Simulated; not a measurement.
# Sc2Au2Si2, PBEsol: a self-consistent calculation at fixed positions

Program: an electronic-structure code (development build), plane waves with its own PAW datasets. The cell is strained, with displaced atoms. It was generated, and needn't be a real material.

## Input

Lengths are in Å, energies in eV and positions fractional. Keys for the starting density, mixing and convergence are left out.

```yaml
crystal:
  lattice:
    - [4.151589, 0.008443, -0.035302]
    - [-2.068483, 3.63802, 0.014086]
    - [-0.057018, -0.006648, 6.766193]
  atoms:
    - { symbol: Sc, position: [0.986308, 0.975371, 0.487982] }
    - { symbol: Au, position: [0.687742, 0.322268, 0.221035] }
    - { symbol: Au, position: [0.723092, 0.386181, 0.785052] }
    - { symbol: Sc, position: [0.981204, 0.98394, 0.993312] }
    - { symbol: Si, position: [0.332143, 0.666125, 0.307879] }
    - { symbol: Si, position: [0.29753, 0.677892, 0.707287] }
kpoints:
  mp_grid: { grid: [5, 5, 3], shift: [0.5, 0.5, 0.0] }
magnetization:
  spin_polarized: false
scf:
  occupations: { method: cold, width: 0.0742 }
  lower_state_search: "off"
hamiltonian:
  pseudopotentials: { kind: paw }
  xc: pbesol
basis:
  ecutwfc: 420
```

## Result

- Free energy: -31483.9413 eV per cell, -5247.3236 eV per atom (its zero depends on the PAW datasets)
- Energy extrapolated to zero smearing: -31483.9406 eV per cell
- Valence electrons: 68
- k-points at the start of the run: 38
- Spin: not polarised

Electrons near each atom are the smooth valence density's integral over a sphere (radii in Å: Sc 1.40, Au 1.40, Si 1.40). The spheres may overlap, only waves up to 11 Å⁻¹ are summed, and the values aren't ionic charges.

| Atom | Electrons |
|---|---|
| Sc 1 | 9.73 |
| Au 2 | 18.18 |
| Au 3 | 18.27 |
| Sc 4 | 9.65 |
| Si 5 | 3.67 |
| Si 6 | 3.87 |

Long-wave Fourier components of the smooth valence density, as the integral over the cell of the density times exp(-iG·r), in electrons:

| h k l | d, Å | Re | Im |
|---|---|---|---|
| 0 0 1 | 6.766 | 4.89 | -0.36 |
| 0 1 0 | 3.642 | -3.22 | -16.2 |
| 1 0 0 | 3.613 | 5.83 | 24.2 |
| 1 -1 0 | 3.600 | -3.44 | -19.4 |
| 0 0 2 | 3.383 | -12.1 | 2.79 |
| 0 1 -1 | 3.210 | 0.46 | -0.94 |
| 1 0 -1 | 3.208 | -0.47 | 3.06 |
| 0 1 1 | 3.204 | -5.69 | -8.82 |
| 1 -1 -1 | 3.197 | -3.76 | -5.29 |
| 1 0 1 | 3.166 | -1.46 | 8.24 |
| 1 -1 1 | 3.160 | -1.01 | -2.70 |
| 1 0 -2 | 2.489 | 16.5 | -16.8 |
| 1 -1 -2 | 2.482 | 20.5 | 11.7 |
| 0 1 -2 | 2.481 | 21.8 | 14.7 |

This state isn't known to be the ground state.
